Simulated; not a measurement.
# AuTmGa, PBE: a self-consistent calculation at fixed positions

Program: an electronic-structure code (development build), plane waves with its own PAW datasets. The cell is a known structure type with other elements put in, then strained and with its atoms displaced. It was generated, and needn't be a real material.

## Input

Lengths are in Å, energies in eV and positions fractional. Keys for the starting density, mixing and convergence are left out.

```yaml
crystal:
  lattice:
    - [0.087422, 3.241304, 3.194776]
    - [3.319316, 0.149678, 3.13252]
    - [3.421711, 3.281443, 0.047283]
  atoms:
    - { symbol: Au, position: [0.246526, 0.244244, 0.250149] }
    - { symbol: Tm, position: [0.49408, 0.494241, 0.511641] }
    - { symbol: Ga, position: [0.00423, 0.98393, 0.01097] }
kpoints:
  mp_grid: { grid: [5, 5, 5], shift: [0.5, 0.5, 0.0] }
magnetization:
  spin_polarized: false
scf:
  occupations: { method: fermi_dirac }
  lower_state_search: "off"
hamiltonian:
  pseudopotentials: { kind: paw }
  xc: pbe
basis:
  ecutwfc: 420
```

## Result

- Free energy: -29845.2438 eV per cell, -9948.4146 eV per atom (its zero depends on the PAW datasets)
- Energy extrapolated to zero smearing: -29845.0462 eV per cell
- Valence electrons: 55
- k-points at the start of the run: 63
- Spin: not polarised

Electrons near each atom are the smooth valence density's integral over a sphere (radii in Å: Au 1.40, Tm 1.40, Ga 1.40). The spheres may overlap, only waves up to 11 Å⁻¹ are summed, and the values aren't ionic charges.

| Atom | Electrons |
|---|---|
| Au 1 | 18.04 |
| Tm 2 | 21.00 |
| Ga 3 | 11.97 |

Long-wave Fourier components of the smooth valence density, as its integral over the cell times exp(-iG·r), in electrons:

| h k l | d, Å | Re | Im |
|---|---|---|---|
| 1 1 1 | 3.820 | -8.40 | 14.0 |
| 0 0 1 | 3.742 | -7.50 | -13.2 |
| 1 0 0 | 3.690 | -7.16 | -14.6 |
| 0 1 0 | 3.591 | -6.93 | -13.0 |
| 0 1 1 | 3.322 | 13.5 | -0.77 |
| 1 0 1 | 3.181 | 13.3 | -1.74 |
| 1 1 0 | 3.139 | 13.2 | 1.15 |
| 1 1 2 | 2.368 | 30.2 | -0.97 |
| 1 0 -1 | 2.289 | 29.3 | 1.97 |
| 1 2 1 | 2.275 | 29.1 | 2.09 |
| 2 1 1 | 2.274 | 29.1 | 1.01 |
| 1 -1 0 | 2.233 | 28.6 | -1.07 |
| 0 1 -1 | 2.196 | 28.0 | 2.95 |
| 1 2 2 | 2.021 | -4.15 | -6.33 |

This state isn't known to be the ground state.
